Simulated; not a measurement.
# Al4O6, r2SCAN: a self-consistent calculation at fixed positions

Program: an electronic-structure code (development build), plane waves with its own PAW datasets. The cell matches entry 9007634 of the Crystallography Open Database, at 1.022 times its volume per atom.

## Input

Lengths are in Å, energies in eV and positions fractional. Keys for the starting density, mixing and convergence are left out.

```yaml
crystal:
  lattice:
    - [2.39461859, 1.38253209, 4.36209445]
    - [-2.39461859, 1.38253209, 4.36209445]
    - [0.0, -2.76506418, 4.36209445]
  atoms:
    - { symbol: Al, position: [0.35228, 0.35228, 0.35228] }
    - { symbol: Al, position: [0.14772, 0.14772, 0.14772] }
    - { symbol: Al, position: [0.64772, 0.64772, 0.64772] }
    - { symbol: Al, position: [0.85228, 0.85228, 0.85228] }
    - { symbol: O, position: [0.5564, 0.9436, 0.25] }
    - { symbol: O, position: [0.25, 0.5564, 0.9436] }
    - { symbol: O, position: [0.9436, 0.25, 0.5564] }
    - { symbol: O, position: [0.4436, 0.0564, 0.75] }
    - { symbol: O, position: [0.75, 0.4436, 0.0564] }
    - { symbol: O, position: [0.0564, 0.75, 0.4436] }
kpoints:
  mp_grid: { grid: [5, 5, 5], shift: [0.0, 0.0, 0.0] }
magnetization:
  spin_polarized: false
scf:
  occupations: { method: fermi_dirac }
  lower_state_search: "off"
hamiltonian:
  pseudopotentials: { kind: paw }
  xc: r2scan
basis:
  ecutwfc: 500
```

## Result

- Free energy: -5590.5999 eV per cell, -559.0600 eV per atom (its zero depends on the PAW datasets)
- Energy extrapolated to zero smearing: -5590.5999 eV per cell
- Valence electrons: 48
- k-points at the start of the run: 19
- Spin: not polarised

Electrons near each atom are the smooth valence density's integral over a sphere (radii in Å: Al 1.40, O 0.95). The spheres may overlap, only waves up to 11 Å⁻¹ are summed, and the values aren't ionic charges.

| Atom | Electrons |
|---|---|
| Al 1 | 3.75 |
| Al 2 | 3.75 |
| Al 3 | 3.75 |
| Al 4 | 3.75 |
| O 5 | 5.94 |
| O 6 | 5.94 |
| O 7 | 5.94 |
| O 8 | 5.94 |
| O 9 | 5.94 |
| O 10 | 5.94 |

Long-wave Fourier components of the smooth valence density, as its integral over the cell times exp(-iG·r), in electrons:

| h k l | d, Å | Re | Im |
|---|---|---|---|
| 0 1 1 | 3.503 | -3.85 | 0.00 |
| 1 0 1 | 3.503 | -3.85 | 0.00 |
| 1 1 0 | 3.503 | -3.85 | 0.00 |
| 1 1 2 | 2.569 | 1.96 | 0.00 |
| 1 2 1 | 2.569 | 1.96 | 0.00 |
| 2 1 1 | 2.569 | 1.96 | 0.00 |
| 0 1 -1 | 2.395 | -10.8 | 0.00 |
| 1 0 -1 | 2.395 | -10.8 | 0.00 |
| 1 -1 0 | 2.395 | -10.8 | 0.00 |
| 2 2 2 | 2.181 | -20.8 | 0.00 |
| 0 1 2 | 2.099 | -16.7 | 0.00 |
| 1 0 2 | 2.099 | 16.7 | 0.00 |
| 0 2 1 | 2.099 | 16.7 | 0.00 |
| 1 2 0 | 2.099 | -16.7 | 0.00 |

This state isn't known to be the ground state.
